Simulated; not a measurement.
# Y2Ta2Ba4O12, r2SCAN: a self-consistent calculation at fixed positions

Program: an electronic-structure code (development build), plane waves with its own PAW datasets. The cell is disordered. It was generated, and needn't be a real material.

## Input

Lengths are in Å, energies in eV and positions fractional. Keys for the starting density, mixing and convergence are left out.

```yaml
crystal:
  lattice:
    - [6.743824, 0.460033, -0.932429]
    - [-2.074045, 6.571335, -0.271744]
    - [-0.216898, 0.436604, 6.637111]
  atoms:
    - { symbol: "Y", position: [0.490265, 0.461557, 0.593669] }
    - { symbol: "Y", position: [0.733685, 0.106673, 0.871184] }
    - { symbol: Ta, position: [0.085605, 0.281087, 0.186382] }
    - { symbol: Ta, position: [0.811946, 0.468075, 0.33899] }
    - { symbol: Ba, position: [0.107866, 0.637518, 0.718969] }
    - { symbol: Ba, position: [0.80531, 0.912923, 0.460504] }
    - { symbol: Ba, position: [0.337047, 0.006216, 0.43017] }
    - { symbol: Ba, position: [0.53833, 0.67091, 0.037232] }
    - { symbol: O, position: [0.24611, 0.834641, 0.043312] }
    - { symbol: O, position: [0.174953, 0.598619, 0.096241] }
    - { symbol: O, position: [0.906555, 0.841246, 0.12877] }
    - { symbol: O, position: [0.956134, 0.269331, 0.559945] }
    - { symbol: O, position: [0.839703, 0.484179, 0.97562] }
    - { symbol: O, position: [0.635867, 0.159365, 0.257373] }
    - { symbol: O, position: [0.51006, 0.795963, 0.679298] }
    - { symbol: O, position: [0.483037, 0.321858, 0.235653] }
    - { symbol: O, position: [0.10676, 0.685165, 0.292243] }
    - { symbol: O, position: [0.770571, 0.690099, 0.778427] }
    - { symbol: O, position: [0.128557, 0.085397, 0.681819] }
    - { symbol: O, position: [0.102903, 0.992288, 0.05507] }
kpoints:
  mp_grid: { grid: [3, 3, 3], shift: [0.0, 0.0, 0.5] }
magnetization:
  spin_polarized: false
scf:
  occupations: { method: fermi_dirac, width: 0.0493 }
  lower_state_search: "off"
hamiltonian:
  pseudopotentials: { kind: paw }
  xc: r2scan
basis:
  ecutwfc: 500
```

## Result

- Free energy: -58269.1269 eV per cell, -2913.4563 eV per atom (its zero depends on the PAW datasets)
- Energy extrapolated to zero smearing: -58269.0730 eV per cell
- Valence electrons: 160
- k-points at the start of the run: 14
- Spin: not polarised

Electrons near each atom are the smooth valence density's integral over a sphere (radii in Å: Y 1.40, Ta 1.40, Ba 1.40, O 0.95). The spheres may overlap, only waves up to 11 Å⁻¹ are summed, and the values aren't ionic charges.

| Atom | Electrons |
|---|---|
| Y 1 | 8.91 |
| Y 2 | 8.73 |
| Ta 3 | 11.00 |
| Ta 4 | 11.17 |
| Ba 5 | 7.56 |
| Ba 6 | 7.64 |
| Ba 7 | 7.61 |
| Ba 8 | 7.63 |
| O 9 | 5.61 |
| O 10 | 5.67 |
| O 11 | 5.57 |
| O 12 | 5.56 |
| O 13 | 5.49 |
| O 14 | 5.63 |
| O 15 | 5.71 |
| O 16 | 5.61 |
| O 17 | 5.60 |
| O 18 | 5.62 |
| O 19 | 5.52 |
| O 20 | 5.54 |

Long-wave Fourier components of the smooth valence density, as the integral over the cell of the density times exp(-iG·r), in electrons:

| h k l | d, Å | Re | Im |
|---|---|---|---|
| 0 1 0 | 6.715 | -5.57 | 5.92 |
| 0 0 1 | 6.565 | 3.21 | -15.7 |
| 1 0 0 | 6.558 | 15.4 | 8.14 |
| 1 -1 0 | 5.330 | -4.12 | -4.59 |
| 1 0 -1 | 5.065 | 12.9 | 4.81 |
| 0 1 -1 | 4.705 | 12.1 | 5.45 |
| 0 1 1 | 4.684 | -11.6 | 14.7 |
| 1 -1 -1 | 4.423 | 8.26 | -6.26 |
| 1 0 1 | 4.306 | 2.99 | -11.0 |
| 1 1 0 | 4.239 | 6.72 | -8.07 |
| 1 -1 1 | 3.902 | -15.5 | 9.20 |
| 1 1 -1 | 3.748 | -2.73 | 2.52 |
| 1 1 1 | 3.399 | 13.7 | 3.27 |
| 0 2 0 | 3.358 | -1.86 | -3.88 |

This state isn't known to be the ground state.
